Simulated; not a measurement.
# Au4Y6, PBE: a self-consistent calculation at fixed positions

Program: an electronic-structure code (development build), plane waves with its own PAW datasets. The cell matches entry 2018283 of the Crystallography Open Database, at 0.981 times its volume per atom.

## Input

Lengths are in Å, energies in eV and positions fractional. Keys for the starting density, mixing and convergence are left out.

```yaml
crystal:
  lattice:
    - [8.007158, 0.0, 0.0]
    - [0.0, 8.007158, 0.0]
    - [0.0, 0.0, 3.881867]
  atoms:
    - { symbol: Au, position: [0.63399, 0.13399, 0.0] }
    - { symbol: Au, position: [0.86601, 0.63399, 0.0] }
    - { symbol: Au, position: [0.36601, 0.86601, 0.0] }
    - { symbol: Au, position: [0.13399, 0.36601, 0.0] }
    - { symbol: "Y", position: [0.0, 0.0, 0.0] }
    - { symbol: "Y", position: [0.5, 0.5, 0.0] }
    - { symbol: "Y", position: [0.16226, 0.66226, 0.5] }
    - { symbol: "Y", position: [0.33774, 0.16226, 0.5] }
    - { symbol: "Y", position: [0.83774, 0.33774, 0.5] }
    - { symbol: "Y", position: [0.66226, 0.83774, 0.5] }
kpoints:
  mp_grid: { grid: [3, 3, 5], shift: [0.0, 0.0, 0.5] }
magnetization:
  spin_polarized: false
scf:
  occupations: { method: methfessel_paxton, width: 0.0799 }
  lower_state_search: "off"
hamiltonian:
  pseudopotentials: { kind: paw }
  xc: pbe
basis:
  ecutwfc: 420
```

## Result

- Free energy: -75696.5479 eV per cell, -7569.6548 eV per atom (its zero depends on the PAW datasets)
- Energy extrapolated to zero smearing: -75696.5489 eV per cell
- Valence electrons: 142
- k-points at the start of the run: 9
- Spin: not polarised

Electrons near each atom are the smooth valence density's integral over a sphere (radii in Å: Au 1.40, Y 1.40). The spheres may overlap, only waves up to 11 Å⁻¹ are summed, and the values aren't ionic charges.

| Atom | Electrons |
|---|---|
| Au 1 | 17.94 |
| Au 2 | 17.94 |
| Au 3 | 17.94 |
| Au 4 | 17.94 |
| Y 5 | 8.87 |
| Y 6 | 8.87 |
| Y 7 | 8.86 |
| Y 8 | 8.86 |
| Y 9 | 8.86 |
| Y 10 | 8.86 |

Long-wave Fourier components of the smooth valence density, as its integral over the cell times exp(-iG·r), in electrons:

| h k l | d, Å | Re | Im |
|---|---|---|---|
| 1 1 0 | 5.662 | -21.5 | 0.00 |
| 1 -1 0 | 5.662 | -21.5 | 0.00 |
| 0 2 0 | 4.004 | -5.29 | 0.00 |
| 2 0 0 | 4.004 | -5.29 | 0.00 |
| 0 0 1 | 3.882 | 43.2 | 0.00 |
| 1 2 0 | 3.581 | 20.7 | 0.00 |
| 1 -2 0 | 3.581 | -20.7 | 0.00 |
| 2 1 0 | 3.581 | -20.7 | 0.00 |
| 2 -1 0 | 3.581 | 20.7 | 0.00 |
| 1 1 1 | 3.202 | -4.58 | 0.00 |
| 1 1 -1 | 3.202 | -4.58 | 0.00 |
| 1 -1 1 | 3.202 | -4.58 | 0.00 |
| 1 -1 -1 | 3.202 | -4.58 | 0.00 |
| 2 2 0 | 2.831 | 14.2 | 0.00 |

This state isn't known to be the ground state.
